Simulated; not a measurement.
# ThCl6Cs2, PBE: a self-consistent calculation at fixed positions

Program: an electronic-structure code (development build), plane waves with its own PAW datasets. The cell is strained, with displaced atoms. It was generated, and needn't be a real material.

## Input

Lengths are in Å, energies in eV and positions fractional. Keys for the starting density, mixing and convergence are left out.

```yaml
crystal:
  lattice:
    - [7.500246, 0.000992, -0.032714]
    - [-3.749264, 6.465585, 0.017727]
    - [-0.025943, 0.001254, 5.930367]
  atoms:
    - { symbol: Th, position: [0.984729, 0.965007, 0.993774] }
    - { symbol: Cl, position: [0.16065, 0.801253, 0.224186] }
    - { symbol: Cl, position: [0.185564, 0.361392, 0.331555] }
    - { symbol: Cl, position: [0.691822, 0.88533, 0.269475] }
    - { symbol: Cl, position: [0.781185, 0.156964, 0.766044] }
    - { symbol: Cl, position: [0.354986, 0.209767, 0.744958] }
    - { symbol: Cl, position: [0.783081, 0.601253, 0.745778] }
    - { symbol: Cs, position: [0.37568, 0.691287, 0.755993] }
    - { symbol: Cs, position: [0.670081, 0.368459, 0.215812] }
kpoints:
  mp_grid: { grid: [3, 3, 3], shift: [0.0, 0.0, 0.0] }
magnetization:
  spin_polarized: false
scf:
  occupations: { method: fermi_dirac }
  lower_state_search: "off"
hamiltonian:
  pseudopotentials: { kind: paw }
  xc: pbe
basis:
  ecutwfc: 420
```

## Result

- Free energy: -31069.9327 eV per cell, -3452.2147 eV per atom (its zero depends on the PAW datasets)
- Energy extrapolated to zero smearing: -31069.9327 eV per cell
- Valence electrons: 72
- k-points at the start of the run: 14
- Spin: not polarised

Electrons near each atom are the smooth valence density's integral over a sphere (radii in Å: Th 1.40, Cl 1.28, Cs 1.40). The spheres may overlap, only waves up to 11 Å⁻¹ are summed, and the values aren't ionic charges.

| Atom | Electrons |
|---|---|
| Th 1 | 8.47 |
| Cl 2 | 6.26 |
| Cl 3 | 6.17 |
| Cl 4 | 6.27 |
| Cl 5 | 6.21 |
| Cl 6 | 6.21 |
| Cl 7 | 6.23 |
| Cs 8 | 6.70 |
| Cs 9 | 6.70 |

Long-wave Fourier components of the smooth valence density, as its integral over the cell times exp(-iG·r), in electrons:

| h k l | d, Å | Re | Im |
|---|---|---|---|
| 1 0 0 | 6.489 | 2.92 | 4.04 |
| 1 -1 0 | 6.487 | 6.87 | -0.82 |
| 0 1 0 | 6.466 | 4.09 | 0.85 |
| 0 0 1 | 5.930 | 7.62 | 1.32 |
| 1 -1 -1 | 4.394 | 3.07 | -5.39 |
| 1 0 -1 | 4.394 | 7.31 | 7.86 |
| 0 1 1 | 4.371 | 9.70 | 2.17 |
| 0 1 -1 | 4.370 | 5.04 | 3.46 |
| 1 0 1 | 4.362 | 3.93 | -1.72 |
| 1 -1 1 | 4.360 | 4.17 | -3.79 |
| 2 -1 0 | 3.750 | 5.26 | -2.33 |
| 1 1 0 | 3.738 | 5.81 | 4.02 |
| 1 -2 0 | 3.737 | 4.30 | 5.79 |
| 2 0 0 | 3.244 | -13.1 | -0.58 |

This state isn't known to be the ground state.
